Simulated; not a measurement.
# NCH5, r2SCAN: a self-consistent calculation at fixed positions

Program: an electronic-structure code (development build), plane waves with its own PAW datasets. The system is an isolated atom, molecule or cluster in a periodic box.

## Input

Lengths are in Å, energies in eV and positions fractional. Keys for the starting density, mixing and convergence are left out.

```yaml
crystal:
  lattice:
    - [11.654274, 0.0, 0.0]
    - [0.0, 11.955296, 0.0]
    - [0.0, 0.0, 11.705564]
  atoms:
    - { symbol: "N", position: [0.468708961, 0.425752226, 0.51877885] }
    - { symbol: C, position: [0.504520244, 0.543260144, 0.499481747] }
    - { symbol: H, position: [0.41840866, 0.404258279, 0.451809118] }
    - { symbol: H, position: [0.414700003, 0.427769856, 0.587117071] }
    - { symbol: H, position: [0.585299997, 0.554575444, 0.534630665] }
    - { symbol: H, position: [0.439411792, 0.595741721, 0.53906608] }
    - { symbol: H, position: [0.506269387, 0.558512886, 0.412882929] }
kpoints:
  mp_grid: { grid: [1, 1, 1], shift: [0.0, 0.0, 0.0] }
magnetization:
  spin_polarized: false
scf:
  occupations: { method: fixed }
  lower_state_search: "off"
hamiltonian:
  pseudopotentials: { kind: paw }
  xc: r2scan
basis:
  ecutwfc: 500
```

## Result

- Free energy: -717.0386 eV per cell, -102.4341 eV per atom (its zero depends on the PAW datasets)
- Valence electrons: 14
- k-points at the start of the run: 1
- Spin: not polarised

Electrons near each atom are the smooth valence density's integral over a sphere (radii in Å: N 1.02, C 1.06, H 0.66). The spheres may overlap, only waves up to 11 Å⁻¹ are summed, and the values aren't ionic charges.

| Atom | Electrons |
|---|---|
| N 1 | 5.46 |
| C 2 | 4.81 |
| H 3 | 0.99 |
| H 4 | 0.98 |
| H 5 | 0.96 |
| H 6 | 0.90 |
| H 7 | 0.97 |

Long-wave Fourier components of the smooth valence density, as its integral over the cell times exp(-iG·r), in electrons:

| h k l | d, Å | Re | Im |
|---|---|---|---|
| 0 1 0 | 11.955 | -12.3 | -0.99 |
| 0 0 1 | 11.706 | -13.2 | 0.74 |
| 1 0 0 | 11.654 | -13.1 | -1.51 |
| 0 1 1 | 8.364 | 12.0 | 0.32 |
| 0 1 -1 | 8.364 | 11.3 | 1.57 |
| 1 1 0 | 8.345 | 10.7 | 2.14 |
| 1 -1 0 | 8.345 | 12.3 | 0.36 |
| 1 0 1 | 8.259 | 12.5 | 0.76 |
| 1 0 -1 | 8.259 | 12.1 | 2.05 |
| 1 1 1 | 6.795 | -10.6 | -1.54 |
| 1 1 -1 | 6.795 | -9.63 | -2.50 |
| 1 -1 1 | 6.795 | -11.5 | 0.30 |
| 1 -1 -1 | 6.795 | -11.8 | -0.90 |
| 0 2 0 | 5.978 | 8.08 | 1.42 |

This state isn't known to be the ground state.
